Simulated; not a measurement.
# Cs2CaH4, r2SCAN: a self-consistent calculation at fixed positions

Program: an electronic-structure code (development build), plane waves with its own PAW datasets. The cell is a known structure type with other elements put in, at an estimated volume. It was generated, and needn't be a real material.

## Input

Lengths are in Å, energies in eV and positions fractional. Keys for the starting density, mixing and convergence are left out.

```yaml
crystal:
  lattice:
    - [0.0, 4.623084, 0.0]
    - [4.623084, 0.0, 0.0]
    - [2.311542, 2.311542, -7.622908]
  atoms:
    - { symbol: Cs, position: [0.35, 0.35, 0.3] }
    - { symbol: Cs, position: [0.65, 0.65, 0.7] }
    - { symbol: Ca, position: [0.0, 0.0, 0.0] }
    - { symbol: H, position: [0.15, 0.15, 0.7] }
    - { symbol: H, position: [0.85, 0.85, 0.3] }
    - { symbol: H, position: [0.0, 0.5, 0.0] }
    - { symbol: H, position: [0.5, 0.0, 0.0] }
kpoints:
  mp_grid: { grid: [4, 4, 3], shift: [0.0, 0.0, 0.5] }
magnetization:
  spin_polarized: false
scf:
  occupations: { method: fermi_dirac }
  lower_state_search: "off"
hamiltonian:
  pseudopotentials: { kind: paw }
  xc: r2scan
basis:
  ecutwfc: 500
```

## Result

- Free energy: -13260.4352 eV per cell, -1894.3479 eV per atom (its zero depends on the PAW datasets)
- Energy extrapolated to zero smearing: -13260.4352 eV per cell
- Valence electrons: 32
- k-points at the start of the run: 17
- Spin: not polarised

Electrons near each atom are the smooth valence density's integral over a sphere (radii in Å: Cs 1.40, Ca 1.40, H 0.66). The spheres may overlap, only waves up to 11 Å⁻¹ are summed, and the values aren't ionic charges.

| Atom | Electrons |
|---|---|
| Cs 1 | 6.69 |
| Cs 2 | 6.69 |
| Ca 3 | 8.39 |
| H 4 | 0.63 |
| H 5 | 0.63 |
| H 6 | 0.65 |
| H 7 | 0.65 |

Long-wave Fourier components of the smooth valence density, as its integral over the cell times exp(-iG·r), in electrons:

| h k l | d, Å | Re | Im |
|---|---|---|---|
| 0 0 1 | 7.623 | 5.75 | 0.00 |
| 0 1 0 | 4.424 | 2.34 | 0.00 |
| 0 1 1 | 4.424 | 2.34 | 0.00 |
| 1 0 0 | 4.424 | 2.34 | 0.00 |
| 1 0 1 | 4.424 | 2.34 | 0.00 |
| 0 0 2 | 3.812 | -0.24 | 0.00 |
| 0 1 2 | 3.420 | 11.6 | 0.00 |
| 0 1 -1 | 3.420 | 11.6 | 0.00 |
| 1 0 2 | 3.420 | 11.6 | 0.00 |
| 1 0 -1 | 3.420 | 11.6 | 0.00 |
| 1 1 1 | 3.269 | 13.1 | 0.00 |
| 1 -1 0 | 3.269 | 13.1 | 0.00 |
| 1 1 0 | 3.004 | 1.49 | 0.00 |
| 1 1 2 | 3.004 | 1.49 | 0.00 |

This state isn't known to be the ground state.
